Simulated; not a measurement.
# Sn2Yb2Ni4, PBE: a self-consistent calculation at fixed positions

Program: an electronic-structure code (development build), plane waves with its own PAW datasets. The cell matches entry 1522917 of the Crystallography Open Database, at 1.030 times its volume per atom.

## Input

Lengths are in Å, energies in eV and positions fractional. Keys for the starting density, mixing and convergence are left out.

```yaml
crystal:
  lattice:
    - [0.0, 6.41773175, 6.41773175]
    - [3.20886588, 0.0, 3.20886588]
    - [3.20886588, 3.20886588, 0.0]
  atoms:
    - { symbol: Sn, position: [0.0, 0.0, 0.0] }
    - { symbol: Sn, position: [0.5, 0.0, 0.0] }
    - { symbol: Yb, position: [0.25, 0.5, 0.5], spin: 1.0 }
    - { symbol: Yb, position: [0.75, 0.5, 0.5], spin: 1.0 }
    - { symbol: Ni, position: [0.125, 0.25, 0.25], spin: 2.0 }
    - { symbol: Ni, position: [0.625, 0.25, 0.25], spin: 2.0 }
    - { symbol: Ni, position: [0.375, 0.75, 0.75], spin: 2.0 }
    - { symbol: Ni, position: [0.875, 0.75, 0.75], spin: 2.0 }
kpoints:
  mp_grid: { grid: [3, 5, 5], shift: [0.0, 0.5, 0.5] }
magnetization:
  spin_polarized: true
scf:
  occupations: { method: fermi_dirac, width: 0.0955 }
hamiltonian:
  pseudopotentials: { kind: paw }
  xc: pbe
basis:
  ecutwfc: 420
```

## Result

- Free energy: -63000.0584 eV per cell, -7875.0073 eV per atom (its zero depends on the PAW datasets)
- Energy extrapolated to zero smearing: -62999.8549 eV per cell
- Valence electrons: 148
- k-points at the start of the run: 24
- Spin: collinear
- Total spin moment of the cell: about 0.4 μB

Electrons near each atom are the smooth valence density's integral over a sphere (radii in Å: Sn 1.40, Yb 1.40, Ni 1.38). The spheres may overlap, only waves up to 11 Å⁻¹ are summed, and the values aren't ionic charges. The spin moments are the program's own, from other spheres that don't overlap.

| Atom | Electrons | Spin moment, μB |
|---|---|---|
| Sn 1 | 12.39 | 0.00 |
| Sn 2 | 12.39 | 0.00 |
| Yb 3 | 22.27 | 0.18 |
| Yb 4 | 22.27 | 0.18 |
| Ni 5 | 17.60 | 0.01 |
| Ni 6 | 17.60 | 0.01 |
| Ni 7 | 17.60 | 0.01 |
| Ni 8 | 17.60 | 0.01 |

Long-wave Fourier components of the smooth valence density, as its integral over the cell times exp(-iG·r), in electrons:

| h k l | d, Å | Re | Im |
|---|---|---|---|
| 0 0 1 | 3.705 | -17.6 | 0.00 |
| 0 1 0 | 3.705 | -17.6 | 0.00 |
| 2 1 1 | 3.705 | -17.6 | 0.00 |
| 2 0 0 | 3.705 | -17.6 | 0.00 |
| 0 1 1 | 3.209 | -4.90 | 0.00 |
| 2 0 1 | 3.209 | -4.90 | 0.00 |
| 2 1 0 | 3.209 | -4.90 | 0.00 |
| 0 1 -1 | 2.269 | 85.1 | 0.00 |
| 2 1 2 | 2.269 | 85.1 | 0.00 |
| 2 2 1 | 2.269 | 85.1 | 0.00 |
| 2 0 -1 | 2.269 | 85.1 | 0.00 |
| 2 -1 0 | 2.269 | 85.1 | 0.00 |
| 4 1 1 | 2.269 | 85.1 | 0.00 |
| 2 2 0 | 1.935 | -12.9 | 0.00 |

This state isn't known to be the ground state.
